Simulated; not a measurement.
# Cs2Y2Cd2Se6, PBE: a self-consistent calculation at fixed positions

Program: an electronic-structure code (development build), plane waves with its own PAW datasets. The cell matches entry 4313788 of the Crystallography Open Database, at 0.985 times its volume per atom.

## Input

Lengths are in Å, energies in eV and positions fractional. Keys for the starting density, mixing and convergence are left out.

```yaml
crystal:
  lattice:
    - [4.216691, 0.0, 0.0]
    - [2.108345, -7.868616, 0.0]
    - [0.0, 0.0, -11.006711]
  atoms:
    - { symbol: Cs, position: [0.74239, 0.51522, 0.75] }
    - { symbol: Cs, position: [0.25761, 0.48478, 0.25] }
    - { symbol: "Y", position: [0.0, 0.0, 0.0] }
    - { symbol: "Y", position: [0.0, 0.0, 0.5] }
    - { symbol: Cd, position: [0.45766, 0.08468, 0.75] }
    - { symbol: Cd, position: [0.54234, 0.91532, 0.25] }
    - { symbol: Se, position: [0.37962, 0.24076, 0.95493] }
    - { symbol: Se, position: [0.62038, 0.75924, 0.45493] }
    - { symbol: Se, position: [0.62038, 0.75924, 0.04507] }
    - { symbol: Se, position: [0.37962, 0.24076, 0.54507] }
    - { symbol: Se, position: [0.05921, 0.88158, 0.75] }
    - { symbol: Se, position: [0.94079, 0.11842, 0.25] }
kpoints:
  mp_grid: { grid: [5, 3, 2], shift: [0.5, 0.5, 0.5] }
magnetization:
  spin_polarized: false
scf:
  occupations: { method: fermi_dirac }
  lower_state_search: "off"
hamiltonian:
  pseudopotentials: { kind: paw }
  xc: pbe
basis:
  ecutwfc: 420
```

## Result

- Free energy: -68378.6762 eV per cell, -5698.2230 eV per atom (its zero depends on the PAW datasets)
- Energy extrapolated to zero smearing: -68378.6762 eV per cell
- Valence electrons: 176
- k-points at the start of the run: 8
- Spin: not polarised

Electrons near each atom are the smooth valence density's integral over a sphere (radii in Å: Cs 1.40, Y 1.40, Cd 1.40, Se 1.40). The spheres may overlap, only waves up to 11 Å⁻¹ are summed, and the values aren't ionic charges.

| Atom | Electrons |
|---|---|
| Cs 1 | 6.71 |
| Cs 2 | 6.71 |
| Y 3 | 8.79 |
| Y 4 | 8.79 |
| Cd 5 | 18.91 |
| Cd 6 | 18.91 |
| Se 7 | 15.09 |
| Se 8 | 15.09 |
| Se 9 | 15.09 |
| Se 10 | 15.09 |
| Se 11 | 15.13 |
| Se 12 | 15.13 |

Long-wave Fourier components of the smooth valence density, as its integral over the cell times exp(-iG·r), in electrons:

| h k l | d, Å | Re | Im |
|---|---|---|---|
| 0 1 0 | 7.869 | 62.0 | 0.00 |
| 0 1 1 | 6.401 | 13.6 | 0.00 |
| 0 1 -1 | 6.401 | -13.6 | 0.00 |
| 0 0 2 | 5.503 | -10.9 | 0.00 |
| 0 1 2 | 4.510 | -19.9 | 0.00 |
| 0 1 -2 | 4.510 | -19.9 | 0.00 |
| 1 1 0 | 4.073 | -30.7 | 0.00 |
| 1 0 0 | 4.073 | -30.7 | 0.00 |
| 0 2 0 | 3.934 | -10.7 | 0.00 |
| 1 1 1 | 3.820 | -18.0 | 0.00 |
| 1 1 -1 | 3.820 | 18.0 | 0.00 |
| 1 0 1 | 3.820 | 18.0 | 0.00 |
| 1 0 -1 | 3.820 | -18.0 | 0.00 |
| 0 2 1 | 3.705 | 5.08 | 0.00 |

This state isn't known to be the ground state.
